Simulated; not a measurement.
# MnNbF6, PBE +U: a self-consistent calculation at fixed positions

Program: an electronic-structure code (development build), plane waves with its own PAW datasets. The cell is strained, with displaced atoms. It was generated, and needn't be a real material.

## Input

Lengths are in Å, energies in eV and positions fractional. Keys for the starting density, mixing and convergence are left out.

```yaml
crystal:
  lattice:
    - [5.128662, -0.011962, 0.116657]
    - [-2.57469, 4.800221, -0.170326]
    - [0.110883, -3.311424, 4.96225]
  atoms:
    - { symbol: Mn, position: [0.49536, 0.989825, 0.488671], spin: 4.5 }
    - { symbol: Nb, position: [0.006851, 0.006159, 0.998756], spin: -1.0 }
    - { symbol: F, position: [0.336365, 0.478521, 0.240051], spin: 0.0 }
    - { symbol: F, position: [0.759204, 0.104174, 0.244872], spin: 0.0 }
    - { symbol: F, position: [0.140037, 0.901191, 0.245025], spin: 0.0 }
    - { symbol: F, position: [0.656936, 0.527048, 0.762241], spin: 0.0 }
    - { symbol: F, position: [0.245194, 0.897765, 0.757859], spin: 0.0 }
    - { symbol: F, position: [0.859416, 0.095382, 0.757646], spin: 0.0 }
kpoints:
  mp_grid: { grid: [4, 5, 4], shift: [0.5, 0.5, 0.5] }
magnetization:
  spin_polarized: true
scf:
  occupations: { method: cold, width: 0.1106 }
hamiltonian:
  pseudopotentials: { kind: paw }
  xc: pbe
  hubbard:
    projectors: all-electron-ortho-atomic
    sites: [{ species: Mn, l: d, u: 3.36, j: 0.43 }]
basis:
  ecutwfc: 420
```

## Result

- Free energy: -13306.0181 eV per cell, -1663.2523 eV per atom (its zero depends on the PAW datasets)
- Energy extrapolated to zero smearing: -13306.0210 eV per cell
- Valence electrons: 70
- k-points at the start of the run: 40
- Spin: collinear
- Total spin moment of the cell: about 4.0 μB

Electrons near each atom are the smooth valence density's integral over a sphere (radii in Å: Mn 1.40, Nb 1.40, F 0.96). The spheres may overlap, only waves up to 11 Å⁻¹ are summed, and the values aren't ionic charges. The spin moments are the program's own, from other spheres that don't overlap.

| Atom | Electrons | Spin moment, μB |
|---|---|---|
| Mn 1 | 14.06 | 4.16 |
| Nb 2 | 11.99 | -0.42 |
| F 3 | 6.78 | 0.00 |
| F 4 | 6.77 | 0.02 |
| F 5 | 6.73 | 0.01 |
| F 6 | 6.74 | 0.00 |
| F 7 | 6.78 | 0.02 |
| F 8 | 6.73 | 0.00 |

Eigenvalues of the Hubbard occupation matrices (spin up; spin down):

- Mn 1 3d: 0.99 0.99 1.00 1.00 1.00; 0.02 0.03 0.03 0.07 0.08

Long-wave Fourier components of the smooth valence density, as the integral over the cell of the density times exp(-iG·r), in electrons:

| h k l | d, Å | Re | Im |
|---|---|---|---|
| 0 0 1 | 4.880 | -1.01 | -0.82 |
| 0 1 -1 | 4.617 | -0.86 | -0.42 |
| 1 0 0 | 4.333 | -1.35 | -0.84 |
| 1 -1 0 | 4.251 | -1.03 | 0.73 |
| 1 -1 1 | 3.958 | 27.3 | 0.83 |
| 0 1 0 | 3.925 | 27.6 | 0.68 |
| 1 0 -1 | 3.814 | 27.1 | -0.45 |
| 0 1 -2 | 2.976 | 10.2 | -1.55 |
| 1 0 1 | 2.866 | 9.51 | 0.47 |
| 1 -1 -1 | 2.764 | 10.2 | -1.49 |
| 1 -2 1 | 2.714 | 2.19 | -0.13 |
| 1 1 -1 | 2.707 | 1.89 | -0.26 |
| 2 -1 0 | 2.562 | 2.21 | 0.08 |
| 1 -1 2 | 2.529 | -4.48 | -1.19 |

This state isn't known to be the ground state.
